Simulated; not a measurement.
# Na4Ag4O4, r2SCAN: a self-consistent calculation at fixed positions

Program: an electronic-structure code (development build), plane waves with its own PAW datasets. The cell is strained, with displaced atoms. It was generated, and needn't be a real material.

## Input

Lengths are in Å, energies in eV and positions fractional. Keys for the starting density, mixing and convergence are left out.

```yaml
crystal:
  lattice:
    - [-0.01254, -0.00146, 4.600775]
    - [4.884064, -4.840852, 2.288919]
    - [4.903071, 4.847318, -2.314878]
  atoms:
    - { symbol: Na, position: [0.806199, 0.197228, 0.241806] }
    - { symbol: Na, position: [0.0926, 0.117571, 0.858021] }
    - { symbol: Na, position: [0.812727, 0.826893, 0.845043] }
    - { symbol: Na, position: [0.412635, 0.837393, 0.183987] }
    - { symbol: Ag, position: [0.11667, 0.506723, 0.194615] }
    - { symbol: Ag, position: [0.379457, 0.1749, 0.506383] }
    - { symbol: Ag, position: [0.397737, 0.513608, 0.794421] }
    - { symbol: Ag, position: [0.037563, 0.842139, 0.466578] }
    - { symbol: O, position: [0.222337, 0.810572, 0.785676] }
    - { symbol: O, position: [0.975665, 0.785294, 0.205739] }
    - { symbol: O, position: [0.284335, 0.155833, 0.185923] }
    - { symbol: O, position: [0.559437, 0.171713, 0.823903] }
kpoints:
  mp_grid: { grid: [4, 3, 3], shift: [0.5, 0.5, 0.5] }
magnetization:
  spin_polarized: false
scf:
  occupations: { method: fermi_dirac }
  lower_state_search: "off"
hamiltonian:
  pseudopotentials: { kind: paw }
  xc: r2scan
basis:
  ecutwfc: 500
```

## Result

- Free energy: -38642.3240 eV per cell, -3220.1937 eV per atom (its zero depends on the PAW datasets)
- Energy extrapolated to zero smearing: -38642.3239 eV per cell
- Valence electrons: 136
- k-points at the start of the run: 18
- Spin: not polarised

Electrons near each atom are the smooth valence density's integral over a sphere (radii in Å: Na 1.40, Ag 1.40, O 0.95). The spheres may overlap, only waves up to 11 Å⁻¹ are summed, and the values aren't ionic charges.

| Atom | Electrons |
|---|---|
| Na 1 | 8.38 |
| Na 2 | 8.51 |
| Na 3 | 8.52 |
| Na 4 | 8.47 |
| Ag 5 | 18.18 |
| Ag 6 | 18.02 |
| Ag 7 | 18.02 |
| Ag 8 | 18.39 |
| O 9 | 5.64 |
| O 10 | 5.77 |
| O 11 | 5.56 |
| O 12 | 5.52 |

Long-wave Fourier components of the smooth valence density, as the integral over the cell of the density times exp(-iG·r), in electrons:

| h k l | d, Å | Re | Im |
|---|---|---|---|
| 0 0 1 | 6.889 | -2.19 | -5.09 |
| 0 1 0 | 6.880 | 9.27 | 3.29 |
| 0 1 1 | 4.894 | -15.1 | 2.92 |
| 0 1 -1 | 4.843 | -15.2 | 3.52 |
| 1 0 -1 | 4.172 | 0.00 | 28.7 |
| 1 1 -1 | 4.157 | 3.49 | -29.4 |
| 1 1 0 | 4.155 | 3.25 | 32.5 |
| 1 0 0 | 4.155 | 8.17 | -35.0 |
| 0 0 2 | 3.445 | -26.6 | 10.5 |
| 0 2 0 | 3.440 | -10.8 | -4.53 |
| 1 0 -2 | 3.177 | 8.99 | 0.50 |
| 1 -1 -1 | 3.174 | -5.22 | -0.21 |
| 1 1 -2 | 3.163 | -5.81 | -18.9 |
| 1 1 1 | 3.160 | -1.20 | 5.99 |

This state isn't known to be the ground state.
